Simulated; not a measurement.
# ZnCuF3O3LaV, r2SCAN +U: a self-consistent calculation at fixed positions

Program: an electronic-structure code (development build), plane waves with its own PAW datasets. The cell is a stack of two films. It was generated, and needn't be a real material.

## Input

Lengths are in Å, energies in eV and positions fractional. Keys for the starting density, mixing and convergence are left out.

```yaml
crystal:
  lattice:
    - [3.932375, -0.02973, -0.019843]
    - [-0.02973, 3.870049, -0.097625]
    - [-0.042194, -0.207589, 8.555441]
  atoms:
    - { symbol: Zn, position: [0.454619, 0.893747, 0.110675] }
    - { symbol: Cu, position: [0.944361, 0.382253, 0.326652], spin: 1.0 }
    - { symbol: F, position: [0.934971, 0.902289, 0.119466] }
    - { symbol: F, position: [0.458529, 0.385432, 0.114231] }
    - { symbol: F, position: [0.447213, 0.896366, 0.333771] }
    - { symbol: O, position: [0.762553, 0.722957, 0.873714] }
    - { symbol: O, position: [0.233448, 0.224389, 0.868712] }
    - { symbol: O, position: [0.244076, 0.733946, 0.616293] }
    - { symbol: La, position: [0.755494, 0.216908, 0.613523] }
    - { symbol: V, position: [0.239529, 0.715585, 0.864677], spin: -2.0 }
kpoints:
  mp_grid: { grid: [5, 5, 2], shift: [0.5, 0.0, 0.5] }
magnetization:
  spin_polarized: true
scf:
  occupations: { method: fermi_dirac }
hamiltonian:
  pseudopotentials: { kind: paw }
  xc: r2scan
  hubbard:
    projectors: all-electron-ortho-atomic
    sites: [{ species: Cu, l: d, u: 2.77, j: 0.79 }]
basis:
  ecutwfc: 500
```

## Result

- Free energy: -23276.9512 eV per cell, -2327.6951 eV per atom (its zero depends on the PAW datasets)
- Energy extrapolated to zero smearing: -23276.9107 eV per cell
- Valence electrons: 94
- k-points at the start of the run: 25
- Spin: collinear
- Total spin moment of the cell: about -1.6 μB

Electrons near each atom are the smooth valence density's integral over a sphere (radii in Å: Zn 1.40, Cu 1.40, F 0.96, O 0.95, La 1.40, V 1.40). The spheres may overlap, only waves up to 11 Å⁻¹ are summed, and the values aren't ionic charges. The spin moments are the program's own, from other spheres that don't overlap.

| Atom | Electrons | Spin moment, μB |
|---|---|---|
| Zn 1 | 12.16 | -0.02 |
| Cu 2 | 17.98 | -0.02 |
| F 3 | 6.77 | -0.01 |
| F 4 | 6.77 | -0.01 |
| F 5 | 6.71 | -0.01 |
| O 6 | 5.68 | 0.05 |
| O 7 | 5.69 | 0.09 |
| O 8 | 5.58 | 0.00 |
| La 9 | 8.04 | -0.03 |
| V 10 | 12.87 | -1.09 |

Eigenvalues of the Hubbard occupation matrices (spin up; spin down):

- Cu 2 3d: 0.96 0.98 0.98 1.00 1.00; 0.96 0.98 0.98 1.00 1.00

Long-wave Fourier components of the smooth valence density, as its integral over the cell times exp(-iG·r), in electrons:

| h k l | d, Å | Re | Im |
|---|---|---|---|
| 0 0 1 | 8.547 | 11.5 | -10.9 |
| 0 0 2 | 4.274 | -9.75 | 6.04 |
| 1 0 0 | 3.932 | 1.91 | -7.30 |
| 0 1 0 | 3.866 | -0.64 | 7.12 |
| 0 1 -1 | 3.590 | 16.4 | 13.0 |
| 1 0 -1 | 3.586 | -19.3 | -7.80 |
| 1 0 1 | 3.558 | -1.32 | -9.92 |
| 0 1 1 | 3.459 | -2.59 | 12.7 |
| 0 1 -2 | 2.941 | 2.39 | 17.6 |
| 1 0 -2 | 2.909 | -10.1 | -16.7 |
| 1 0 2 | 2.878 | -3.91 | 14.6 |
| 0 0 3 | 2.849 | 0.53 | 2.54 |
| 0 1 2 | 2.799 | 7.88 | -9.85 |
| 1 -1 0 | 2.779 | -22.6 | 7.60 |

This state isn't known to be the ground state.
